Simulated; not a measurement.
# Br18Si4Cs6, PBE: a self-consistent calculation at fixed positions

Program: an electronic-structure code (development build), plane waves with its own PAW datasets. The cell is a slab in vacuum. It was generated, and needn't be a real material.

## Input

Lengths are in Å, energies in eV and positions fractional. Keys for the starting density, mixing and convergence are left out.

```yaml
crystal:
  lattice:
    - [7.768149, 0.0, 0.0]
    - [4.13615, -11.744297, 0.0]
    - [0.0, 0.0, 27.51105151]
  atoms:
    - { symbol: Br, position: [0.939354, 0.644499, 0.4699587] }
    - { symbol: Br, position: [0.224188, 0.001427, 0.67880651] }
    - { symbol: Br, position: [0.274426, 0.487452, 0.37063928] }
    - { symbol: Br, position: [0.568885, 0.819341, 0.57887289] }
    - { symbol: Br, position: [0.421248, 0.656374, 0.47496582] }
    - { symbol: Br, position: [0.74508, 0.999587, 0.68117676] }
    - { symbol: Br, position: [0.898358, 0.737789, 0.34659828] }
    - { symbol: Br, position: [0.193896, 0.098556, 0.54732262] }
    - { symbol: Br, position: [0.030537, 0.92726, 0.44428938] }
    - { symbol: Br, position: [0.365163, 0.273964, 0.64776784] }
    - { symbol: Br, position: [0.395509, 0.738504, 0.34320483] }
    - { symbol: Br, position: [0.698072, 0.104389, 0.54723817] }
    - { symbol: Si, position: [0.939271, 0.136509, 0.48303695] }
    - { symbol: Si, position: [0.245151, 0.475215, 0.69103326] }
    - { symbol: Si, position: [0.407681, 0.263416, 0.33791505] }
    - { symbol: Si, position: [0.713065, 0.598486, 0.540237] }
    - { symbol: Cs, position: [0.01403, 0.025779, 0.31223735] }
    - { symbol: Cs, position: [0.313524, 0.372213, 0.50790013] }
    - { symbol: Cs, position: [0.784893, 0.470543, 0.37988995] }
    - { symbol: Cs, position: [0.081083, 0.829203, 0.58590826] }
    - { symbol: Cs, position: [0.549022, 0.929333, 0.44482332] }
    - { symbol: Cs, position: [0.835858, 0.283778, 0.64170263] }
    - { symbol: Br, position: [0.171912, 0.202684, 0.41304621] }
    - { symbol: Br, position: [0.463174, 0.544118, 0.60848983] }
    - { symbol: Br, position: [0.525513, 0.021848, 0.30896674] }
    - { symbol: Br, position: [0.813863, 0.380329, 0.51322761] }
    - { symbol: Br, position: [0.654046, 0.200927, 0.41514147] }
    - { symbol: Br, position: [0.973055, 0.538877, 0.61563199] }
kpoints:
  mp_grid: { grid: [3, 2, 1], shift: [0.0, 0.5, 0.0] }
magnetization:
  spin_polarized: false
scf:
  occupations: { method: fermi_dirac }
  lower_state_search: "off"
hamiltonian:
  pseudopotentials: { kind: paw }
  xc: pbe
efield:
  axis: 3
  dipole_correction: true
basis:
  ecutwfc: 420
```

## Result

- Free energy: -86686.3178 eV per cell, -3095.9399 eV per atom (its zero depends on the PAW datasets)
- Energy extrapolated to zero smearing: -86686.0286 eV per cell
- Valence electrons: 196
- k-points at the start of the run: 3
- Spin: not polarised

Electrons near each atom are the smooth valence density's integral over a sphere (radii in Å: Br 1.40, Si 1.40, Cs 1.40). The spheres may overlap, only waves up to 11 Å⁻¹ are summed, and the values aren't ionic charges.

| Atom | Electrons |
|---|---|
| Br 1 | 5.96 |
| Br 2 | 5.85 |
| Br 3 | 5.95 |
| Br 4 | 5.94 |
| Br 5 | 5.95 |
| Br 6 | 5.85 |
| Br 7 | 5.87 |
| Br 8 | 6.00 |
| Br 9 | 5.98 |
| Br 10 | 5.95 |
| Br 11 | 5.88 |
| Br 12 | 5.99 |
| Si 13 | 2.70 |
| Si 14 | 2.50 |
| Si 15 | 2.52 |
| Si 16 | 2.61 |
| Cs 17 | 6.67 |
| Cs 18 | 6.68 |
| Cs 19 | 6.67 |
| Cs 20 | 6.67 |
| Cs 21 | 6.68 |
| Cs 22 | 6.68 |
| Br 23 | 6.00 |
| Br 24 | 5.98 |
| Br 25 | 5.97 |
| Br 26 | 6.02 |
| Br 27 | 6.02 |
| Br 28 | 5.99 |

Long-wave Fourier components of the smooth valence density, as its integral over the cell times exp(-iG·r), in electrons:

| h k l | d, Å | Re | Im |
|---|---|---|---|
| 0 0 1 | 27.511 | -145 | -4.35 |
| 0 0 2 | 13.755 | 41.2 | 3.27 |
| 0 1 0 | 11.744 | 9.08 | -7.04 |
| 0 1 1 | 10.801 | 6.92 | 0.55 |
| 0 1 -1 | 10.801 | -8.17 | 8.33 |
| 0 0 3 | 9.170 | 28.3 | 1.34 |
| 0 1 2 | 8.932 | -17.2 | 2.75 |
| 0 1 -2 | 8.932 | -5.01 | -1.93 |
| 1 1 0 | 7.421 | 2.15 | 2.49 |
| 1 0 0 | 7.327 | 0.92 | 0.04 |
| 0 1 3 | 7.228 | 2.04 | -1.33 |
| 0 1 -3 | 7.228 | 9.87 | -3.28 |
| 1 1 1 | 7.165 | -1.67 | 3.38 |
| 1 1 -1 | 7.165 | -2.18 | -1.47 |

This state isn't known to be the ground state.
